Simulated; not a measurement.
# Cd2Cu4, PBE: a self-consistent calculation at fixed positions

Program: an electronic-structure code (development build), plane waves with its own PAW datasets. The cell is a known structure type with other elements put in, then strained and with its atoms displaced. It was generated, and needn't be a real material.

## Input

Lengths are in Å, energies in eV and positions fractional. Keys for the starting density, mixing and convergence are left out.

```yaml
crystal:
  lattice:
    - [-0.00622, 3.72045, 3.739666]
    - [3.71542, 0.011907, 3.721539]
    - [3.747363, 3.734265, -0.020035]
  atoms:
    - { symbol: Cd, position: [0.991688, 0.022228, 0.987677] }
    - { symbol: Cd, position: [0.196655, 0.274403, 0.259026] }
    - { symbol: Cu, position: [0.700898, 0.58831, 0.629945] }
    - { symbol: Cu, position: [0.126265, 0.591326, 0.625328] }
    - { symbol: Cu, position: [0.597963, 0.723357, 0.099616] }
    - { symbol: Cu, position: [0.637148, 0.16387, 0.570112] }
kpoints:
  mp_grid: { grid: [4, 4, 4], shift: [0.0, 0.5, 0.5] }
magnetization:
  spin_polarized: false
scf:
  occupations: { method: fermi_dirac }
  lower_state_search: "off"
hamiltonian:
  pseudopotentials: { kind: paw }
  xc: pbe
basis:
  ecutwfc: 420
```

## Result

- Free energy: -43008.5968 eV per cell, -7168.0995 eV per atom (its zero depends on the PAW datasets)
- Energy extrapolated to zero smearing: -43008.5615 eV per cell
- Valence electrons: 116
- k-points at the start of the run: 32
- Spin: not polarised

Electrons near each atom are the smooth valence density's integral over a sphere (radii in Å: Cd 1.40, Cu 1.40). The spheres may overlap, only waves up to 11 Å⁻¹ are summed, and the values aren't ionic charges.

| Atom | Electrons |
|---|---|
| Cd 1 | 18.66 |
| Cd 2 | 18.66 |
| Cu 3 | 18.52 |
| Cu 4 | 18.48 |
| Cu 5 | 18.35 |
| Cu 6 | 18.44 |

Long-wave Fourier components of the smooth valence density, as its integral over the cell times exp(-iG·r), in electrons:

| h k l | d, Å | Re | Im |
|---|---|---|---|
| 0 0 1 | 4.335 | -9.32 | 6.21 |
| 1 0 0 | 4.313 | 3.84 | 11.6 |
| 1 1 1 | 4.304 | -6.43 | -9.71 |
| 0 1 0 | 4.286 | -8.62 | 1.55 |
| 1 1 0 | 3.740 | -8.79 | -3.19 |
| 0 1 1 | 3.734 | 12.2 | 1.17 |
| 1 0 1 | 3.721 | -8.04 | -0.49 |
| 1 0 -1 | 2.656 | 21.1 | -7.20 |
| 1 1 2 | 2.645 | 24.0 | 15.2 |
| 0 1 -1 | 2.639 | 29.5 | 19.8 |
| 2 1 1 | 2.638 | 27.0 | 10.3 |
| 1 2 1 | 2.629 | 18.2 | -3.77 |
| 1 -1 0 | 2.627 | 15.9 | 9.50 |
| 1 1 -1 | 2.262 | 20.3 | -32.9 |

This state isn't known to be the ground state.
